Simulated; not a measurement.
# F6CdPd, PBE with spin-orbit coupling: a self-consistent calculation at fixed positions

Program: an electronic-structure code (development build), plane waves with its own PAW datasets. The cell is strained, with displaced atoms. It was generated, and needn't be a real material.

## Input

Lengths are in Å, energies in eV and positions fractional. Keys for the starting density, mixing and convergence are left out.

```yaml
crystal:
  lattice:
    - [4.989124, 0.017411, -0.020932]
    - [-2.479484, 4.262713, -0.022622]
    - [-2.5093, 1.379025, 4.643224]
  atoms:
    - { symbol: F, position: [0.238074, 0.098913, 0.753665] }
    - { symbol: F, position: [0.90637, 0.424483, 0.74415] }
    - { symbol: F, position: [0.604491, 0.73807, 0.760213] }
    - { symbol: F, position: [0.730811, 0.934708, 0.24573] }
    - { symbol: F, position: [0.065551, 0.57306, 0.232292] }
    - { symbol: F, position: [0.37632, 0.228145, 0.254167] }
    - { symbol: Cd, position: [0.472882, 0.502703, 0.488169] }
    - { symbol: Pd, position: [0.949613, 0.96826, 0.991377], spin: 1, spin_axis: [-0.45999, 0.2528, 0.85118] }
kpoints:
  mp_grid: { grid: [5, 5, 4], shift: [0.0, 0.5, 0.0] }
magnetization:
  noncollinear: true
  spin_orbit: true
scf:
  occupations: { method: cold, width: 0.2097 }
hamiltonian:
  pseudopotentials: { kind: paw_fr }
  xc: pbe
basis:
  ecutwfc: 420
```

## Result

- Free energy: -20076.2091 eV per cell, -2509.5261 eV per atom (its zero depends on the PAW datasets)
- Energy extrapolated to zero smearing: -20076.2091 eV per cell
- Valence electrons: 80
- k-points at the start of the run: 100
- Spin: spinor wavefunctions, with every site's spin moment under 0.01 μB

Electrons near each atom are the smooth valence density's integral over a sphere (radii in Å: F 0.96, Cd 1.40, Pd 1.40). The spheres may overlap, only waves up to 11 Å⁻¹ are summed, and the values aren't ionic charges.

| Atom | Electrons |
|---|---|
| F 1 | 6.67 |
| F 2 | 6.65 |
| F 3 | 6.84 |
| F 4 | 6.67 |
| F 5 | 6.71 |
| F 6 | 6.70 |
| Cd 7 | 19.40 |
| Pd 8 | 17.64 |

Long-wave Fourier components of the smooth valence density, as its integral over the cell times exp(-iG·r), in electrons:

| h k l | d, Å | Re | Im |
|---|---|---|---|
| 0 0 1 | 4.643 | -0.98 | -0.44 |
| 1 0 0 | 4.109 | -1.30 | 1.92 |
| 1 -1 -1 | 4.104 | -3.68 | -3.03 |
| 0 1 0 | 4.101 | -2.30 | 1.73 |
| 1 0 -1 | 3.697 | 29.2 | 4.50 |
| 1 -1 0 | 3.657 | 28.6 | 4.08 |
| 0 1 1 | 3.616 | 26.4 | 3.08 |
| 0 1 -1 | 2.720 | 23.2 | 2.77 |
| 1 -1 -2 | 2.704 | 21.7 | -1.45 |
| 1 0 1 | 2.692 | 20.5 | 6.96 |
| 2 -1 -1 | 2.494 | 8.87 | 4.90 |
| 1 1 0 | 2.480 | 3.06 | 4.94 |
| 1 -2 -1 | 2.466 | 6.97 | -0.63 |
| 1 0 -2 | 2.358 | -3.12 | 3.18 |

This state isn't known to be the ground state.
